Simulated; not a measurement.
# Yb2O2Pt2, r2SCAN: a self-consistent calculation at fixed positions

Program: an electronic-structure code (development build), plane waves with its own PAW datasets. The cell is a known structure type with other elements put in, at an estimated volume. It was generated, and needn't be a real material.

## Input

Lengths are in Å, energies in eV and positions fractional. Keys for the starting density, mixing and convergence are left out.

```yaml
crystal:
  lattice:
    - [3.60089889, 0.0, 0.0]
    - [0.0, 3.60089889, 0.0]
    - [0.0, 0.0, 6.0777614]
  atoms:
    - { symbol: Yb, position: [0.0, 0.5, 0.17] }
    - { symbol: Yb, position: [0.5, 0.0, 0.83] }
    - { symbol: O, position: [0.0, 0.0, 0.0] }
    - { symbol: O, position: [0.5, 0.5, 0.0] }
    - { symbol: Pt, position: [0.0, 0.5, 0.63] }
    - { symbol: Pt, position: [0.5, 0.0, 0.37] }
kpoints:
  mp_grid: { grid: [5, 5, 3], shift: [0.5, 0.5, 0.0] }
magnetization:
  spin_polarized: false
scf:
  occupations: { method: fermi_dirac }
  lower_state_search: standard
hamiltonian:
  pseudopotentials: { kind: paw }
  xc: r2scan
basis:
  ecutwfc: 500
```

## Result

- Free energy: -53825.6601 eV per cell, -8970.9433 eV per atom (its zero depends on the PAW datasets)
- Energy extrapolated to zero smearing: -53825.4841 eV per cell
- Valence electrons: 96
- k-points at the start of the run: 12
- Spin: not polarised

Electrons near each atom are the smooth valence density's integral over a sphere (radii in Å: Yb 1.40, O 0.95, Pt 1.40). The spheres may overlap, only waves up to 11 Å⁻¹ are summed, and the values aren't ionic charges.

| Atom | Electrons |
|---|---|
| Yb 1 | 22.81 |
| Yb 2 | 22.81 |
| O 3 | 5.92 |
| O 4 | 5.92 |
| Pt 5 | 17.05 |
| Pt 6 | 17.05 |

Long-wave Fourier components of the smooth valence density, as its integral over the cell times exp(-iG·r), in electrons:

| h k l | d, Å | Re | Im |
|---|---|---|---|
| 0 0 1 | 6.078 | 10.2 | 0.00 |
| 0 1 1 | 3.098 | 0.00 | 13.0 |
| 0 1 -1 | 3.098 | 0.00 | -13.0 |
| 1 0 1 | 3.098 | 0.00 | -13.0 |
| 1 0 -1 | 3.098 | 0.00 | 13.0 |
| 0 0 2 | 3.039 | -9.90 | 0.00 |
| 1 1 0 | 2.546 | -39.7 | 0.00 |
| 1 -1 0 | 2.546 | -39.7 | 0.00 |
| 1 1 1 | 2.349 | 5.57 | 0.00 |
| 1 1 -1 | 2.349 | 5.57 | 0.00 |
| 1 -1 1 | 2.349 | 5.57 | 0.00 |
| 1 -1 -1 | 2.349 | 5.57 | 0.00 |
| 0 1 2 | 2.322 | 0.00 | 39.3 |
| 0 1 -2 | 2.322 | 0.00 | -39.3 |

This state isn't known to be the ground state.
